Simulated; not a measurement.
# ScB2Co3Cr2, r2SCAN: a self-consistent calculation at fixed positions

Program: an electronic-structure code (development build), plane waves with its own PAW datasets. The cell is a stack of two films. It was generated, and needn't be a real material.

## Input

Lengths are in Å, energies in eV and positions fractional. Keys for the starting density, mixing and convergence are left out.

```yaml
crystal:
  lattice:
    - [2.767925, 0.017122, 0.002065]
    - [0.615283, -4.75879, -0.007168]
    - [0.005161, 0.011112, 6.969108]
  atoms:
    - { symbol: Sc, position: [0.500551, 0.102438, 0.106204] }
    - { symbol: B, position: [0.551031, 0.627658, 0.311672] }
    - { symbol: B, position: [0.422008, 0.120729, 0.547556] }
    - { symbol: Co, position: [0.905359, 0.883126, 0.447553] }
    - { symbol: Co, position: [0.928356, 0.388506, 0.423984] }
    - { symbol: Co, position: [0.942842, 0.653116, 0.115526] }
    - { symbol: Cr, position: [0.633028, 0.773624, 0.767125] }
    - { symbol: Cr, position: [0.918579, 0.228663, 0.81528] }
kpoints:
  mp_grid: { grid: [7, 4, 3], shift: [0.5, 0.5, 0.5] }
magnetization:
  spin_polarized: false
scf:
  occupations: { method: fermi_dirac, width: 0.0143 }
  lower_state_search: "off"
hamiltonian:
  pseudopotentials: { kind: paw }
  xc: r2scan
basis:
  ecutwfc: 500
```

## Result

- Free energy: -24609.4253 eV per cell, -3076.1782 eV per atom (its zero depends on the PAW datasets)
- Energy extrapolated to zero smearing: -24609.4228 eV per cell
- Valence electrons: 96
- k-points at the start of the run: 42
- Spin: not polarised

Electrons near each atom are the smooth valence density's integral over a sphere (radii in Å: Sc 1.40, B 1.15, Co 1.39, Cr 1.40). The spheres may overlap, only waves up to 11 Å⁻¹ are summed, and the values aren't ionic charges.

| Atom | Electrons |
|---|---|
| Sc 1 | 9.96 |
| B 2 | 3.99 |
| B 3 | 3.28 |
| Co 4 | 17.72 |
| Co 5 | 17.62 |
| Co 6 | 17.30 |
| Cr 7 | 13.40 |
| Cr 8 | 13.53 |

Long-wave Fourier components of the smooth valence density, as its integral over the cell times exp(-iG·r), in electrons:

| h k l | d, Å | Re | Im |
|---|---|---|---|
| 0 0 1 | 6.969 | -6.66 | -6.22 |
| 0 1 0 | 4.763 | 1.36 | 7.54 |
| 0 1 -1 | 3.938 | -6.16 | -6.00 |
| 0 1 1 | 3.926 | 3.04 | 9.50 |
| 0 0 2 | 3.485 | 5.00 | 8.99 |
| 0 1 -2 | 2.817 | -10.1 | -1.95 |
| 0 1 2 | 2.808 | 12.7 | -1.39 |
| 1 0 0 | 2.747 | 25.8 | 27.1 |
| 1 0 1 | 2.558 | -13.1 | -14.8 |
| 1 0 -1 | 2.554 | -8.74 | 4.90 |
| 1 1 0 | 2.516 | -18.1 | -1.33 |
| 0 2 0 | 2.381 | -14.2 | 5.10 |
| 1 1 1 | 2.367 | 7.28 | 9.97 |
| 1 1 -1 | 2.367 | -20.3 | -4.01 |

This state isn't known to be the ground state.
